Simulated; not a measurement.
# Ti6P4Al2, PBE: a self-consistent calculation at fixed positions

Program: an electronic-structure code (development build), plane waves with its own PAW datasets. The cell is a known structure type with other elements put in, then strained and with its atoms displaced. It was generated, and needn't be a real material.

## Input

Lengths are in Å, energies in eV and positions fractional. Keys for the starting density, mixing and convergence are left out.

```yaml
crystal:
  lattice:
    - [1.740323, 2.958899, -0.058039]
    - [-1.610172, 2.883756, -0.018503]
    - [-0.241047, -0.269436, 19.974827]
  atoms:
    - { symbol: Ti, position: [0.899082, 0.033704, 0.010875] }
    - { symbol: Ti, position: [0.94545, 0.031884, 0.500092] }
    - { symbol: P, position: [0.35758, 0.39713, 0.570132] }
    - { symbol: P, position: [0.702947, 0.646886, 0.062548] }
    - { symbol: P, position: [0.32185, 0.341021, 0.928517] }
    - { symbol: P, position: [0.70296, 0.672516, 0.436792] }
    - { symbol: Ti, position: [0.391824, 0.336967, 0.135301] }
    - { symbol: Ti, position: [0.724753, 0.59861, 0.626959] }
    - { symbol: Ti, position: [0.301194, 0.33463, 0.369375] }
    - { symbol: Ti, position: [0.728145, 0.67807, 0.875501] }
    - { symbol: Al, position: [0.035287, 0.992537, 0.249796] }
    - { symbol: Al, position: [0.099488, 0.974649, 0.749398] }
kpoints:
  mp_grid: { grid: [6, 6, 1], shift: [0.0, 0.0, 0.5] }
magnetization:
  spin_polarized: false
scf:
  occupations: { method: fermi_dirac }
  lower_state_search: "off"
hamiltonian:
  pseudopotentials: { kind: paw }
  xc: pbe
basis:
  ecutwfc: 420
```

## Result

- Free energy: -19099.3098 eV per cell, -1591.6091 eV per atom (its zero depends on the PAW datasets)
- Energy extrapolated to zero smearing: -19099.1714 eV per cell
- Valence electrons: 98
- k-points at the start of the run: 20
- Spin: not polarised

Electrons near each atom are the smooth valence density's integral over a sphere (radii in Å: Ti 1.40, P 1.39, Al 1.40). The spheres may overlap, only waves up to 11 Å⁻¹ are summed, and the values aren't ionic charges.

| Atom | Electrons |
|---|---|
| Ti 1 | 11.95 |
| Ti 2 | 11.79 |
| P 3 | 5.59 |
| P 4 | 5.70 |
| P 5 | 5.47 |
| P 6 | 5.42 |
| Ti 7 | 10.98 |
| Ti 8 | 11.41 |
| Ti 9 | 11.07 |
| Ti 10 | 11.47 |
| Al 11 | 1.83 |
| Al 12 | 1.74 |

Long-wave Fourier components of the smooth valence density, as its integral over the cell times exp(-iG·r), in electrons:

| h k l | d, Å | Re | Im |
|---|---|---|---|
| 0 0 1 | 19.966 | -0.17 | -1.10 |
| 0 0 2 | 9.983 | 27.2 | -1.45 |
| 0 0 3 | 6.655 | -0.47 | 0.46 |
| 0 0 4 | 4.991 | -17.7 | -0.95 |
| 0 0 5 | 3.993 | 0.04 | -1.38 |
| 0 0 6 | 3.328 | 11.6 | -3.86 |
| 1 0 0 | 2.961 | 0.62 | 9.92 |
| 1 0 -1 | 2.943 | 12.6 | 0.03 |
| 1 1 0 | 2.918 | -3.37 | 6.42 |
| 1 0 1 | 2.915 | -17.9 | 6.86 |
| 1 1 -1 | 2.898 | -15.1 | 6.51 |
| 1 1 1 | 2.877 | 13.6 | 1.82 |
| 1 0 -2 | 2.865 | 7.69 | 5.59 |
| 0 0 7 | 2.852 | -0.68 | -8.20 |

This state isn't known to be the ground state.
